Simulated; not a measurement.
# SnHgK2Se4, r2SCAN: a self-consistent calculation at fixed positions

Program: an electronic-structure code (development build), plane waves with its own PAW datasets. The cell matches entry 1535475 of the Crystallography Open Database, at 0.981 times its volume per atom.

## Input

Lengths are in Å, energies in eV and positions fractional. Keys for the starting density, mixing and convergence are left out.

```yaml
crystal:
  lattice:
    - [-4.007927, 4.007927, 3.452348]
    - [4.007927, -4.007927, 3.452348]
    - [4.007927, 4.007927, -3.452348]
  atoms:
    - { symbol: Sn, position: [0.5, 0.5, 0.0] }
    - { symbol: Hg, position: [0.0, 0.0, 0.0] }
    - { symbol: K, position: [0.5, 0.0, 0.5] }
    - { symbol: K, position: [0.0, 0.5, 0.5] }
    - { symbol: Se, position: [0.5641, 0.5641, 0.6556] }
    - { symbol: Se, position: [0.4359, 0.0915, 0.0] }
    - { symbol: Se, position: [0.9085, 0.9085, 0.3444] }
    - { symbol: Se, position: [0.0915, 0.4359, 0.0] }
kpoints:
  mp_grid: { grid: [4, 4, 3], shift: [0.5, 0.5, 0.5] }
magnetization:
  spin_polarized: false
scf:
  occupations: { method: fermi_dirac }
  lower_state_search: "off"
hamiltonian:
  pseudopotentials: { kind: paw }
  xc: r2scan
basis:
  ecutwfc: 500
```

## Result

- Free energy: -44870.8400 eV per cell, -5608.8550 eV per atom (its zero depends on the PAW datasets)
- Energy extrapolated to zero smearing: -44870.8400 eV per cell
- Valence electrons: 116
- k-points at the start of the run: 16
- Spin: not polarised

Electrons near each atom are the smooth valence density's integral over a sphere (radii in Å: Sn 1.40, Hg 1.40, K 1.40, Se 1.40). The spheres may overlap, only waves up to 11 Å⁻¹ are summed, and the values aren't ionic charges.

| Atom | Electrons |
|---|---|
| Sn 1 | 12.29 |
| Hg 2 | 18.59 |
| K 3 | 7.81 |
| K 4 | 7.81 |
| Se 5 | 15.06 |
| Se 6 | 15.06 |
| Se 7 | 15.06 |
| Se 8 | 15.06 |

Long-wave Fourier components of the smooth valence density, as its integral over the cell times exp(-iG·r), in electrons:

| h k l | d, Å | Re | Im |
|---|---|---|---|
| 0 0 1 | 5.668 | 26.8 | 0.00 |
| 1 -1 0 | 5.668 | 26.8 | 0.00 |
| 1 0 -1 | 5.231 | 3.39 | 0.00 |
| 0 1 0 | 5.231 | 3.39 | 0.00 |
| 0 1 -1 | 5.231 | 3.39 | 0.00 |
| 1 0 0 | 5.231 | 3.39 | 0.00 |
| 1 -1 -1 | 4.008 | 8.93 | 0.00 |
| 1 -1 1 | 4.008 | 8.93 | 0.00 |
| 1 1 -1 | 3.452 | -12.9 | 0.00 |
| 2 -1 0 | 3.182 | 5.65 | 33.1 |
| 2 -1 -1 | 3.182 | 5.65 | 33.1 |
| 0 1 1 | 3.182 | 5.65 | -33.1 |
| 0 1 -2 | 3.182 | 5.65 | -33.1 |
| 1 0 1 | 3.182 | 5.65 | -33.1 |

This state isn't known to be the ground state.
